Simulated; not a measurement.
# Cu2Co2O4B, r2SCAN: a self-consistent calculation at fixed positions

Program: an electronic-structure code (development build), plane waves with its own PAW datasets. The cell is a crystal's, with a point defect. It was generated, and needn't be a real material.

## Input

Lengths are in Å, energies in eV and positions fractional. Keys for the starting density, mixing and convergence are left out.

```yaml
crystal:
  lattice:
    - [2.603393, 4.271489, 0.089347]
    - [2.757179, -1.522123, 0.033559]
    - [-1.316516, -1.469525, -5.714121]
  atoms:
    - { symbol: Cu, position: [0.494734, 0.003547, 0.49038] }
    - { symbol: Cu, position: [0.994921, 0.483352, 0.498067] }
    - { symbol: Co, position: [0.983517, 0.00715, 0.986805] }
    - { symbol: Co, position: [0.501756, 0.510234, 0.992615] }
    - { symbol: O, position: [0.148832, 0.574125, 0.842496] }
    - { symbol: O, position: [0.649153, 0.036387, 0.851163] }
    - { symbol: O, position: [0.363441, 0.961536, 0.147985] }
    - { symbol: O, position: [0.874345, 0.435903, 0.152603] }
    - { symbol: B, position: [0.745631, 0.452215, 0.75234] }
kpoints:
  mp_grid: { grid: [4, 6, 3], shift: [0.5, 0.0, 0.5] }
magnetization:
  spin_polarized: false
scf:
  occupations: { method: fermi_dirac, width: 0.0271 }
  lower_state_search: "off"
hamiltonian:
  pseudopotentials: { kind: paw }
  xc: r2scan
total_charge: 1
basis:
  ecutwfc: 500
```

## Result

- Free energy: -25958.5809 eV per cell, -2884.2868 eV per atom (its zero depends on the PAW datasets)
- Energy extrapolated to zero smearing: -25958.5762 eV per cell
- Valence electrons: 98
- k-points at the start of the run: 36
- Spin: not polarised

Electrons near each atom are the smooth valence density's integral over a sphere (radii in Å: Cu 1.40, Co 1.39, O 0.95, B 1.15). The spheres may overlap, only waves up to 11 Å⁻¹ are summed, and the values aren't ionic charges.

| Atom | Electrons |
|---|---|
| Cu 1 | 18.55 |
| Cu 2 | 18.49 |
| Co 3 | 18.88 |
| Co 4 | 18.14 |
| O 5 | 5.77 |
| O 6 | 5.98 |
| O 7 | 5.68 |
| O 8 | 5.73 |
| B 9 | 2.87 |

Long-wave Fourier components of the smooth valence density, as its integral over the cell times exp(-iG·r), in electrons:

| h k l | d, Å | Re | Im |
|---|---|---|---|
| 0 0 1 | 5.675 | 8.59 | 3.02 |
| 1 0 0 | 4.708 | 0.14 | 3.45 |
| 1 0 -1 | 4.426 | 1.91 | 0.44 |
| 1 0 1 | 3.142 | -1.53 | 2.34 |
| 0 1 0 | 3.138 | -0.64 | -1.77 |
| 1 0 -2 | 2.898 | -0.06 | 1.30 |
| 0 0 2 | 2.837 | 45.5 | 4.89 |
| 0 1 -1 | 2.835 | 1.63 | 3.44 |
| 0 1 1 | 2.665 | -0.45 | 0.99 |
| 1 1 -1 | 2.652 | 58.5 | -1.84 |
| 1 1 0 | 2.631 | -9.09 | -2.78 |
| 1 -1 0 | 2.592 | -17.7 | 2.22 |
| 2 0 -1 | 2.490 | -17.8 | 2.41 |
| 1 -1 -1 | 2.477 | 46.8 | -0.08 |

This state isn't known to be the ground state.
